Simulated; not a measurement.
# C6Si3, a composed functional: a self-consistent calculation at fixed positions

Program: an electronic-structure code (development build), plane waves with its own PAW datasets. The cell is a known structure type with other elements put in, at an estimated volume. It was generated, and needn't be a real material.

## Input

Lengths are in Å, energies in eV and positions fractional. Keys for the starting density, mixing and convergence are left out.

```yaml
crystal:
  lattice:
    - [4.920967, 0.0, 0.0]
    - [-2.460483, 4.261682, 0.0]
    - [0.0, 0.0, 5.419799]
  atoms:
    - { symbol: C, position: [0.413, 0.2711, 0.2172] }
    - { symbol: C, position: [0.7289, 0.1419, 0.55053] }
    - { symbol: C, position: [0.8581, 0.587, 0.88387] }
    - { symbol: C, position: [0.2711, 0.413, 0.7828] }
    - { symbol: C, position: [0.1419, 0.7289, 0.44947] }
    - { symbol: C, position: [0.587, 0.8581, 0.11613] }
    - { symbol: Si, position: [0.4673, 0.0, 0.3333] }
    - { symbol: Si, position: [0.0, 0.4673, 0.66663] }
    - { symbol: Si, position: [0.5327, 0.5327, 0.99997] }
kpoints:
  mp_grid: { grid: [3, 3, 2], shift: [0, 0, 0] }
magnetization:
  spin_polarized: false
scf:
  occupations: { method: fermi_dirac, width: 0.1367 }
hamiltonian:
  pseudopotentials: { kind: paw }
  xc:
    exchange: pbe
    correlation: pbe
    exx: { coeff: 0.382, omega: 0.114 }
basis:
  ecutwfc: 420
```

## Result

The hybrid ran on the mesh above. Its free energy and density were then corrected to a 4×4×4 mesh, by adding the change that a PBE run showed between the two meshes.

- Free energy: -3384.3467 eV per cell, -376.0385 eV per atom (its zero depends on the PAW datasets)
- Valence electrons: 36
- k-points at the start of the run: 6
- Spin: not polarised

Electrons near each atom are the smooth valence density's integral over a sphere (radii in Å: C 1.06, Si 1.40). The spheres may overlap, only waves up to 11 Å⁻¹ are summed, and the values aren't ionic charges.

| Atom | Electrons |
|---|---|
| C 1 | 4.00 |
| C 2 | 4.00 |
| C 3 | 4.00 |
| C 4 | 4.00 |
| C 5 | 4.00 |
| C 6 | 4.00 |
| Si 7 | 6.64 |
| Si 8 | 6.64 |
| Si 9 | 6.64 |

Long-wave Fourier components of the smooth valence density, as its integral over the cell times exp(-iG·r), in electrons:

| h k l | d, Å | Re | Im |
|---|---|---|---|
| 0 1 0 | 4.262 | -4.23 | 0.00 |
| 1 0 0 | 4.262 | -4.23 | 0.00 |
| 1 -1 0 | 4.262 | -4.23 | 0.00 |
| 0 1 1 | 3.350 | -2.73 | -4.74 |
| 0 1 -1 | 3.350 | -4.59 | 7.95 |
| 1 0 1 | 3.350 | -4.59 | 7.95 |
| 1 0 -1 | 3.350 | -2.74 | -4.74 |
| 1 -1 1 | 3.350 | 5.47 | 0.00 |
| 1 -1 -1 | 3.350 | 9.17 | 0.00 |
| 1 -2 0 | 2.461 | -2.91 | 4.04 |
| 1 1 0 | 2.461 | -2.91 | 4.04 |
| 2 -1 0 | 2.461 | -2.91 | -4.04 |
| 0 1 2 | 2.287 | -0.05 | 0.08 |
| 0 1 -2 | 2.287 | 3.25 | 5.64 |

This state isn't known to be the ground state.
